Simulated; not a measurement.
# Li3PrIn2, r2SCAN +U: a self-consistent calculation at fixed positions

Program: an electronic-structure code (development build), plane waves with its own PAW datasets. The cell is a known structure type with other elements put in, then strained and with its atoms displaced. It was generated, and needn't be a real material.

## Input

Lengths are in Å, energies in eV and positions fractional. Keys for the starting density, mixing and convergence are left out.

```yaml
crystal:
  lattice:
    - [2.303199, 3.899937, -0.013077]
    - [-2.313324, 3.905783, 0.049369]
    - [-0.09948, 0.033379, 7.024079]
  atoms:
    - { symbol: Li, position: [0.344675, 0.340787, 0.625853] }
    - { symbol: Li, position: [0.670578, 0.691727, 0.342515] }
    - { symbol: Li, position: [0.02253, 0.952639, 0.521607] }
    - { symbol: Pr, position: [0.006092, 0.979134, 0.986599] }
    - { symbol: In, position: [0.369434, 0.331183, 0.250475] }
    - { symbol: In, position: [0.615392, 0.716098, 0.732585] }
kpoints:
  mp_grid: { grid: [5, 5, 3], shift: [0.5, 0.0, 0.5] }
magnetization:
  spin_polarized: true
scf:
  occupations: { method: fermi_dirac }
hamiltonian:
  pseudopotentials: { kind: paw }
  xc: r2scan
  hubbard:
    projectors: all-electron-ortho-atomic
    sites: [{ species: Pr, l: f, u_eff: 2.69 }]
basis:
  ecutwfc: 500
```

## Result

- Free energy: -18788.8623 eV per cell, -3131.4771 eV per atom (its zero depends on the PAW datasets)
- Energy extrapolated to zero smearing: -18788.8073 eV per cell
- Valence electrons: 48
- k-points at the start of the run: 38
- Spin: collinear
- Total spin moment of the cell: about 2.4 μB

Electrons near each atom are the smooth valence density's integral over a sphere (radii in Å: Li 1.40, Pr 1.40, In 1.40). The spheres may overlap, only waves up to 11 Å⁻¹ are summed, and the values aren't ionic charges. The spin moments are the program's own, from other spheres that don't overlap.

| Atom | Electrons | Spin moment, μB |
|---|---|---|
| Li 1 | 2.88 | 0.00 |
| Li 2 | 2.82 | 0.00 |
| Li 3 | 2.72 | 0.00 |
| Pr 4 | 10.37 | 2.10 |
| In 5 | 11.57 | 0.01 |
| In 6 | 11.62 | 0.01 |

Eigenvalues of the Hubbard occupation matrices (spin up; spin down):

- Pr 4 4f: 0.00 0.00 0.01 0.01 0.02 0.99 1.00; 0.00 0.00 0.00 0.00 0.00 0.01 0.01

Long-wave Fourier components of the smooth valence density, as its integral over the cell times exp(-iG·r), in electrons:

| h k l | d, Å | Re | Im |
|---|---|---|---|
| 0 0 1 | 7.022 | 3.53 | 0.89 |
| 0 1 0 | 3.977 | 1.21 | 2.86 |
| 1 0 0 | 3.969 | -5.83 | -1.13 |
| 1 1 0 | 3.903 | 0.06 | 2.14 |
| 0 0 2 | 3.511 | -9.23 | -1.40 |
| 0 1 1 | 3.504 | -7.10 | 2.59 |
| 1 0 -1 | 3.483 | 15.8 | -0.66 |
| 1 0 1 | 3.427 | -2.44 | -0.06 |
| 1 1 1 | 3.425 | 18.9 | 0.42 |
| 0 1 -1 | 3.419 | 18.8 | -3.42 |
| 1 1 -1 | 3.398 | -6.40 | 0.80 |
| 0 1 2 | 2.670 | 9.56 | 0.84 |
| 1 0 -2 | 2.655 | 17.8 | -1.99 |
| 1 1 2 | 2.622 | 13.1 | 1.11 |

This state isn't known to be the ground state. An open f shell has many self-consistent states, and a run often ends in a higher one.
